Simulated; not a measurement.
# TlSbS2, a composed functional: a self-consistent calculation at fixed positions

Program: an electronic-structure code (development build), plane waves with its own PAW datasets. The cell is a known structure type with other elements put in, at an estimated volume. It was generated, and needn't be a real material.

## Input

Lengths are in Å, energies in eV and positions fractional. Keys for the starting density, mixing and convergence are left out.

```yaml
crystal:
  lattice:
    - [2.022745, 3.503493, 0.0]
    - [-2.022745, 3.503493, 0.0]
    - [0.0, -2.335662, 7.186554]
  atoms:
    - { symbol: Tl, position: [0.5, 0.5, 0.5] }
    - { symbol: Sb, position: [0.0, 0.0, 0.0] }
    - { symbol: S, position: [0.2624, 0.2624, 0.7872] }
    - { symbol: S, position: [0.7376, 0.7376, 0.2128] }
kpoints:
  mp_grid: { grid: [5, 5, 3], shift: [0.0, 0.0, 0.5] }
magnetization:
  spin_polarized: false
scf:
  occupations: { method: fermi_dirac }
  lower_state_search: "off"
hamiltonian:
  pseudopotentials: { kind: paw }
  xc:
    exchange: { pbe: { weight: 1.0, kappa: 1.151, mu: 0.1756 } }
    correlation: pbesol
basis:
  ecutwfc: 420
```

## Result

- Free energy: -19647.5294 eV per cell, -4911.8824 eV per atom (its zero depends on the PAW datasets)
- Energy extrapolated to zero smearing: -19647.5283 eV per cell
- Valence electrons: 40
- k-points at the start of the run: 24
- Spin: not polarised

Electrons near each atom are the smooth valence density's integral over a sphere (radii in Å: Tl 1.40, Sb 1.40, S 1.32). The spheres may overlap, only waves up to 11 Å⁻¹ are summed, and the values aren't ionic charges.

| Atom | Electrons |
|---|---|
| Tl 1 | 11.19 |
| Sb 2 | 12.84 |
| S 3 | 5.23 |
| S 4 | 5.23 |

Long-wave Fourier components of the smooth valence density, as the integral over the cell of the density times exp(-iG·r), in electrons:

| h k l | d, Å | Re | Im |
|---|---|---|---|
| 0 0 1 | 7.187 | 4.34 | 0.00 |
| 0 0 2 | 3.593 | 12.1 | 0.00 |
| 0 1 0 | 3.458 | 1.31 | 0.00 |
| 1 0 0 | 3.458 | 1.31 | 0.00 |
| 1 1 -1 | 3.458 | 1.31 | 0.00 |
| 0 1 -1 | 3.332 | 11.1 | 0.00 |
| 1 0 -1 | 3.332 | 11.1 | 0.00 |
| 1 1 0 | 3.332 | 11.1 | 0.00 |
| 0 1 1 | 2.938 | 20.3 | 0.00 |
| 1 0 1 | 2.938 | 20.3 | 0.00 |
| 1 1 -2 | 2.938 | 20.3 | 0.00 |
| 1 1 1 | 2.719 | 0.27 | 0.00 |
| 0 1 -2 | 2.719 | 0.27 | 0.00 |
| 1 0 -2 | 2.719 | 0.27 | 0.00 |

This state isn't known to be the ground state.
